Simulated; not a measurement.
# I4Ag2Hg, a composed functional: a self-consistent calculation at fixed positions

Program: an electronic-structure code (development build), plane waves with its own PAW datasets. The cell is a crystal's, with a point defect. It was generated, and needn't be a real material.

## Input

Lengths are in Å, energies in eV and positions fractional. Keys for the starting density, mixing and convergence are left out.

```yaml
crystal:
  lattice:
    - [6.451824, -0.020192, -0.069639]
    - [-0.020192, 6.397578, 0.103054]
    - [-0.069639, 0.103054, 6.485191]
  atoms:
    - { symbol: I, position: [0.918104, 0.973209, 0.94639] }
    - { symbol: Ag, position: [0.000243, 0.516663, 0.468153] }
    - { symbol: Ag, position: [0.475004, 0.015317, 0.47493] }
    - { symbol: I, position: [0.28071, 0.271592, 0.276155] }
    - { symbol: I, position: [0.254173, 0.751517, 0.763101] }
    - { symbol: Hg, position: [0.762458, 0.694086, 0.146847] }
    - { symbol: I, position: [0.716071, 0.286366, 0.800547] }
kpoints:
  mp_grid: { grid: [3, 3, 3], shift: [0.0, 0.0, 0.0] }
magnetization:
  spin_polarized: false
scf:
  occupations: { method: cold, width: 0.0291 }
  lower_state_search: "off"
hamiltonian:
  pseudopotentials: { kind: paw }
  xc: { exchange: r2scan, correlation: pbe }
total_charge: -1
basis:
  ecutwfc: 500
```

## Result

- Free energy: -59132.8098 eV per cell, -8447.5443 eV per atom (its zero depends on the PAW datasets)
- Energy extrapolated to zero smearing: -59132.8097 eV per cell
- Valence electrons: 127
- k-points at the start of the run: 14
- Spin: not polarised

Electrons near each atom are the smooth valence density's integral over a sphere (radii in Å: I 1.40, Ag 1.40, Hg 1.40). The spheres may overlap, only waves up to 11 Å⁻¹ are summed, and the values aren't ionic charges.

| Atom | Electrons |
|---|---|
| I 1 | 15.44 |
| Ag 2 | 17.97 |
| Ag 3 | 18.12 |
| I 4 | 15.28 |
| I 5 | 15.18 |
| Hg 6 | 18.75 |
| I 7 | 15.22 |

Long-wave Fourier components of the smooth valence density, as its integral over the cell times exp(-iG·r), in electrons:

| h k l | d, Å | Re | Im |
|---|---|---|---|
| 0 0 1 | 6.482 | -5.62 | -1.17 |
| 1 0 0 | 6.451 | 8.10 | 7.32 |
| 0 1 0 | 6.395 | 3.14 | 4.99 |
| 0 1 1 | 4.627 | 5.65 | 18.8 |
| 1 0 -1 | 4.622 | 12.8 | 21.8 |
| 1 -1 0 | 4.555 | -15.6 | -14.1 |
| 1 1 0 | 4.529 | -22.4 | 8.23 |
| 1 0 1 | 4.524 | 9.39 | 24.8 |
| 0 1 -1 | 4.481 | 10.8 | 1.77 |
| 1 -1 -1 | 3.795 | 43.6 | 39.8 |
| 1 1 1 | 3.725 | 33.9 | 57.0 |
| 1 1 -1 | 3.699 | 36.0 | -50.0 |
| 1 -1 1 | 3.662 | 36.5 | -31.5 |
| 0 0 2 | 3.241 | 0.10 | 14.9 |

This state isn't known to be the ground state.
